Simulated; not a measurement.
# Er2S3TeNa2, PBE: a self-consistent calculation at fixed positions

Program: an electronic-structure code (development build), plane waves with its own PAW datasets. The cell is a crystal's, with a point defect. It was generated, and needn't be a real material.

## Input

Lengths are in Å, energies in eV and positions fractional. Keys for the starting density, mixing and convergence are left out.

```yaml
crystal:
  lattice:
    - [6.013187, 3.465488, 0.004139]
    - [-1.997015, 3.452704, 0.003249]
    - [-1.999958, 1.155498, 6.698897]
  atoms:
    - { symbol: Er, position: [0.03618, 0.032359, 0.039803] }
    - { symbol: Er, position: [0.46538, 0.519865, 0.004857] }
    - { symbol: S, position: [0.181626, 0.649191, 0.732376] }
    - { symbol: Te, position: [0.596736, 0.210162, 0.738121] }
    - { symbol: S, position: [0.376519, 0.823812, 0.259063] }
    - { symbol: S, position: [0.889124, 0.457795, 0.176732] }
    - { symbol: Na, position: [0.270996, 0.2555, 0.524149] }
    - { symbol: Na, position: [0.79292, 0.719515, 0.525129] }
kpoints:
  mp_grid: { grid: [3, 5, 3], shift: [0.0, 0.0, 0.5] }
magnetization:
  spin_polarized: false
scf:
  occupations: { method: fermi_dirac }
  lower_state_search: "off"
hamiltonian:
  pseudopotentials: { kind: paw }
  xc: pbe
basis:
  ecutwfc: 420
```

## Result

- Free energy: -36840.6843 eV per cell, -4605.0855 eV per atom (its zero depends on the PAW datasets)
- Energy extrapolated to zero smearing: -36840.1094 eV per cell
- Valence electrons: 96
- k-points at the start of the run: 23
- Spin: not polarised

Electrons near each atom are the smooth valence density's integral over a sphere (radii in Å: Er 1.40, S 1.32, Te 1.40, Na 1.40). The spheres may overlap, only waves up to 11 Å⁻¹ are summed, and the values aren't ionic charges.

| Atom | Electrons |
|---|---|
| Er 1 | 20.09 |
| Er 2 | 20.12 |
| S 3 | 5.40 |
| Te 4 | 14.30 |
| S 5 | 5.40 |
| S 6 | 5.45 |
| Na 7 | 8.58 |
| Na 8 | 8.32 |

Long-wave Fourier components of the smooth valence density, as its integral over the cell times exp(-iG·r), in electrons:

| h k l | d, Å | Re | Im |
|---|---|---|---|
| 1 0 0 | 6.840 | -8.21 | -5.93 |
| 0 0 1 | 6.698 | 23.0 | 6.57 |
| 1 0 -1 | 5.250 | 5.78 | 6.16 |
| 1 0 1 | 4.426 | -4.18 | -17.9 |
| 0 1 1 | 3.825 | 8.88 | -2.78 |
| 0 1 0 | 3.821 | -3.24 | -6.99 |
| 2 0 0 | 3.420 | 17.7 | -0.65 |
| 1 -1 -1 | 3.411 | 9.91 | 16.0 |
| 1 1 0 | 3.405 | 20.3 | 3.48 |
| 0 0 2 | 3.349 | 23.9 | -17.1 |
| 2 0 -1 | 3.279 | 24.5 | 1.69 |
| 1 -1 0 | 3.271 | 26.2 | -5.28 |
| 1 1 1 | 3.270 | 21.8 | -8.73 |
| 1 0 -2 | 3.231 | 6.51 | -0.79 |

This state isn't known to be the ground state.
